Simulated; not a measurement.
# P8Pa6, revPBE: a self-consistent calculation at fixed positions

Program: an electronic-structure code (development build), plane waves with its own PAW datasets. The cell is strained, with displaced atoms. It was generated, and needn't be a real material.

## Input

Lengths are in Å, energies in eV and positions fractional. Keys for the starting density, mixing and convergence are left out.

```yaml
crystal:
  lattice:
    - [-4.090819, 4.116433, 4.0374]
    - [4.154827, -4.096199, 4.081175]
    - [4.095772, 4.101153, -4.017167]
  atoms:
    - { symbol: P, position: [0.190606, 0.18266, 0.170761] }
    - { symbol: P, position: [0.811031, 0.501106, 0.949937] }
    - { symbol: P, position: [0.46844, 0.018588, 0.36587] }
    - { symbol: P, position: [0.05815, 0.879683, 0.526731] }
    - { symbol: P, position: [0.337382, 0.493056, 0.993523] }
    - { symbol: P, position: [0.676075, 0.651574, 0.67435] }
    - { symbol: P, position: [0.01024, 0.333475, 0.512037] }
    - { symbol: P, position: [0.52852, 0.073681, 0.862375] }
    - { symbol: Pa, position: [0.271153, 0.621489, 0.393873] }
    - { symbol: Pa, position: [0.412376, 0.265017, 0.643082] }
    - { symbol: Pa, position: [0.742167, 0.842361, 0.116688] }
    - { symbol: Pa, position: [0.116813, 0.815543, 0.868346] }
    - { symbol: Pa, position: [0.620994, 0.388478, 0.275536] }
    - { symbol: Pa, position: [0.846113, 0.091806, 0.731079] }
kpoints:
  mp_grid: { grid: [3, 3, 3], shift: [0.5, 0.0, 0.5] }
magnetization:
  spin_polarized: false
scf:
  occupations: { method: fermi_dirac, width: 0.0769 }
  lower_state_search: "off"
hamiltonian:
  pseudopotentials: { kind: paw }
  xc: revpbe
basis:
  ecutwfc: 420
```

## Result

- Free energy: -88042.0063 eV per cell, -6288.7147 eV per atom (its zero depends on the PAW datasets)
- Energy extrapolated to zero smearing: -88041.8421 eV per cell
- Valence electrons: 118
- k-points at the start of the run: 14
- Spin: not polarised

Electrons near each atom are the smooth valence density's integral over a sphere (radii in Å: P 1.39, Pa 1.40). The spheres may overlap, only waves up to 11 Å⁻¹ are summed, and the values aren't ionic charges.

| Atom | Electrons |
|---|---|
| P 1 | 5.03 |
| P 2 | 5.01 |
| P 3 | 4.99 |
| P 4 | 4.98 |
| P 5 | 4.72 |
| P 6 | 5.24 |
| P 7 | 4.61 |
| P 8 | 4.99 |
| Pa 9 | 9.76 |
| Pa 10 | 10.27 |
| Pa 11 | 9.77 |
| Pa 12 | 9.97 |
| Pa 13 | 9.87 |
| Pa 14 | 9.82 |

Long-wave Fourier components of the smooth valence density, as the integral over the cell of the density times exp(-iG·r), in electrons:

| h k l | d, Å | Re | Im |
|---|---|---|---|
| 0 1 0 | 5.832 | 1.80 | -0.96 |
| 0 0 1 | 5.825 | -2.75 | 4.78 |
| 1 -1 0 | 5.819 | 7.34 | -6.93 |
| 1 0 0 | 5.789 | -5.46 | 1.59 |
| 0 1 -1 | 5.761 | 1.38 | -2.58 |
| 1 0 -1 | 5.742 | 4.76 | 0.10 |
| 1 -1 -1 | 4.125 | 1.10 | -1.87 |
| 1 -1 1 | 4.109 | 7.27 | -2.49 |
| 1 1 -1 | 4.059 | 0.48 | -3.94 |
| 0 1 1 | 3.379 | 6.13 | 14.6 |
| 1 -2 0 | 3.370 | 2.80 | 3.64 |
| 1 0 1 | 3.366 | 2.52 | 12.6 |
| 1 1 0 | 3.353 | 7.44 | 12.1 |
| 1 -2 1 | 3.352 | -5.26 | -15.0 |

This state isn't known to be the ground state.
